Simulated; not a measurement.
# Mn2C2Mg, a composed functional: a self-consistent calculation at fixed positions

Program: an electronic-structure code (development build), plane waves with its own PAW datasets. The cell is a known structure type with other elements put in, at an estimated volume. It was generated, and needn't be a real material.

## Input

Lengths are in Å, energies in eV and positions fractional. Keys for the starting density, mixing and convergence are left out.

```yaml
crystal:
  lattice:
    - [3.30285274, 0.0, 0.0]
    - [-1.65142637, 2.86035612, 0.0]
    - [0.0, 0.0, 5.68927879]
  atoms:
    - { symbol: Mn, position: [0.33333, 0.66667, 0.3773], spin: 4.5 }
    - { symbol: Mn, position: [0.66667, 0.33333, 0.6227], spin: -4.5 }
    - { symbol: C, position: [0.33333, 0.66667, 0.7346] }
    - { symbol: C, position: [0.66667, 0.33333, 0.2654] }
    - { symbol: Mg, position: [0.0, 0.0, 0.0] }
kpoints:
  mp_grid: { grid: [6, 6, 3], shift: [0, 0, 0] }
magnetization:
  spin_polarized: true
scf:
  occupations: { method: fermi_dirac, width: 0.0629 }
hamiltonian:
  pseudopotentials: { kind: paw }
  xc: { exchange: pbe, correlation: pbe, exx: { coeff: 0.337 } }
basis:
  ecutwfc: 420
```

## Result

- Free energy: -10219.6653 eV per cell, -2043.9331 eV per atom (its zero depends on the PAW datasets)
- Energy extrapolated to zero smearing: -10219.6651 eV per cell
- Valence electrons: 48
- k-points at the start of the run: 17
- Spin: collinear
- Total spin moment of the cell: about 0.1 μB

Electrons near each atom are the smooth valence density's integral over a sphere (radii in Å: Mn 1.40, C 1.06, Mg 1.40). The spheres may overlap, only waves up to 11 Å⁻¹ are summed, and the values aren't ionic charges. The spin moments are the program's own, from other spheres that don't overlap.

| Atom | Electrons | Spin moment, μB |
|---|---|---|
| Mn 1 | 15.38 | 3.17 |
| Mn 2 | 15.39 | -3.15 |
| C 3 | 3.96 | 0.29 |
| C 4 | 3.96 | -0.27 |
| Mg 5 | 9.15 | 0.00 |

Long-wave Fourier components of the smooth valence density, as its integral over the cell times exp(-iG·r), in electrons:

| h k l | d, Å | Re | Im |
|---|---|---|---|
| 0 0 1 | 5.689 | -10.9 | 0.00 |
| 1 0 0 | 2.860 | -5.47 | 0.00 |
| 0 1 0 | 2.860 | -5.47 | 0.00 |
| 1 -1 0 | 2.860 | -5.47 | 0.00 |
| 0 0 2 | 2.845 | 3.08 | 0.00 |
| 1 0 1 | 2.555 | 5.68 | 0.00 |
| 1 0 -1 | 2.555 | 21.2 | 0.00 |
| 0 1 1 | 2.555 | 21.2 | 0.00 |
| 0 1 -1 | 2.555 | 5.68 | 0.00 |
| 1 -1 1 | 2.555 | 21.2 | 0.00 |
| 1 -1 -1 | 2.555 | 5.68 | 0.00 |
| 0 1 2 | 2.017 | -5.90 | 0.00 |
| 0 1 -2 | 2.017 | 19.3 | 0.00 |
| 1 0 2 | 2.017 | 19.3 | 0.00 |

This state isn't known to be the ground state.
